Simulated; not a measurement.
# Bi4Y2I2O8, PBE: a self-consistent calculation at fixed positions

Program: an electronic-structure code (development build), plane waves with its own PAW datasets. The cell is a slab in vacuum. It was generated, and needn't be a real material.

## Input

Lengths are in Å, energies in eV and positions fractional. Keys for the starting density, mixing and convergence are left out.

```yaml
crystal:
  lattice:
    - [3.962254, 0.0, 0.0]
    - [0.142502, -3.851144, 0.0]
    - [0.0, 0.0, 31.262112]
  atoms:
    - { symbol: Bi, position: [0.506468, 0.500368, 0.035566] }
    - { symbol: Bi, position: [0.393511, 0.588134, 0.33813] }
    - { symbol: Bi, position: [0.460274, 0.55803, 0.190114] }
    - { symbol: Bi, position: [0.369832, 0.640545, 0.491616] }
    - { symbol: "Y", position: [0.989341, 0.021261, 0.112186] }
    - { symbol: "Y", position: [0.87923, 0.130154, 0.414014] }
    - { symbol: I, position: [0.93609, 0.06249, 0.262824] }
    - { symbol: I, position: [0.854764, 0.167453, 0.564906] }
    - { symbol: O, position: [0.976096, 0.52679, 0.07127] }
    - { symbol: O, position: [0.884265, 0.594499, 0.372377] }
    - { symbol: O, position: [0.485904, 0.024804, 0.071069] }
    - { symbol: O, position: [0.401351, 0.083208, 0.370975] }
    - { symbol: O, position: [0.957112, 0.539318, 0.156517] }
    - { symbol: O, position: [0.865415, 0.625847, 0.458063] }
    - { symbol: O, position: [0.467258, 0.058143, 0.158099] }
    - { symbol: O, position: [0.375037, 0.14573, 0.457514] }
kpoints:
  mp_grid: { grid: [5, 5, 1], shift: [0.5, 0.0, 0.0] }
magnetization:
  spin_polarized: false
scf:
  occupations: { method: fermi_dirac }
  lower_state_search: "off"
hamiltonian:
  pseudopotentials: { kind: paw }
  xc: pbe
basis:
  ecutwfc: 420
```

## Result

- Free energy: -76857.5609 eV per cell, -4803.5976 eV per atom (its zero depends on the PAW datasets)
- Energy extrapolated to zero smearing: -76857.5100 eV per cell
- Valence electrons: 164
- k-points at the start of the run: 13
- Spin: not polarised

Electrons near each atom are the smooth valence density's integral over a sphere (radii in Å: Bi 1.40, Y 1.40, I 1.40, O 0.95). The spheres may overlap, only waves up to 11 Å⁻¹ are summed, and the values aren't ionic charges.

| Atom | Electrons |
|---|---|
| Bi 1 | 12.81 |
| Bi 2 | 12.78 |
| Bi 3 | 12.80 |
| Bi 4 | 12.76 |
| Y 5 | 8.95 |
| Y 6 | 8.97 |
| I 7 | 15.13 |
| I 8 | 15.01 |
| O 9 | 5.70 |
| O 10 | 5.72 |
| O 11 | 5.70 |
| O 12 | 5.73 |
| O 13 | 5.70 |
| O 14 | 5.71 |
| O 15 | 5.72 |
| O 16 | 5.71 |

Long-wave Fourier components of the smooth valence density, as the integral over the cell of the density times exp(-iG·r), in electrons:

| h k l | d, Å | Re | Im |
|---|---|---|---|
| 0 0 1 | 31.262 | -23.2 | -80.4 |
| 0 0 2 | 15.631 | 24.6 | -14.6 |
| 0 0 3 | 10.421 | -16.3 | -23.8 |
| 0 0 4 | 7.816 | -2.73 | -14.2 |
| 0 0 5 | 6.252 | 1.35 | -0.09 |
| 0 0 6 | 5.210 | -1.06 | -15.7 |
| 0 0 7 | 4.466 | -2.75 | -15.7 |
| 1 0 0 | 3.959 | -3.98 | 5.66 |
| 1 0 1 | 3.928 | -12.2 | -0.06 |
| 1 0 -1 | 3.928 | -5.53 | -6.28 |
| 0 0 8 | 3.908 | -10.2 | 1.52 |
| 0 1 0 | 3.851 | -5.23 | -5.55 |
| 1 0 2 | 3.838 | -0.48 | -0.98 |
| 1 0 -2 | 3.838 | -14.9 | 5.44 |

This state isn't known to be the ground state.
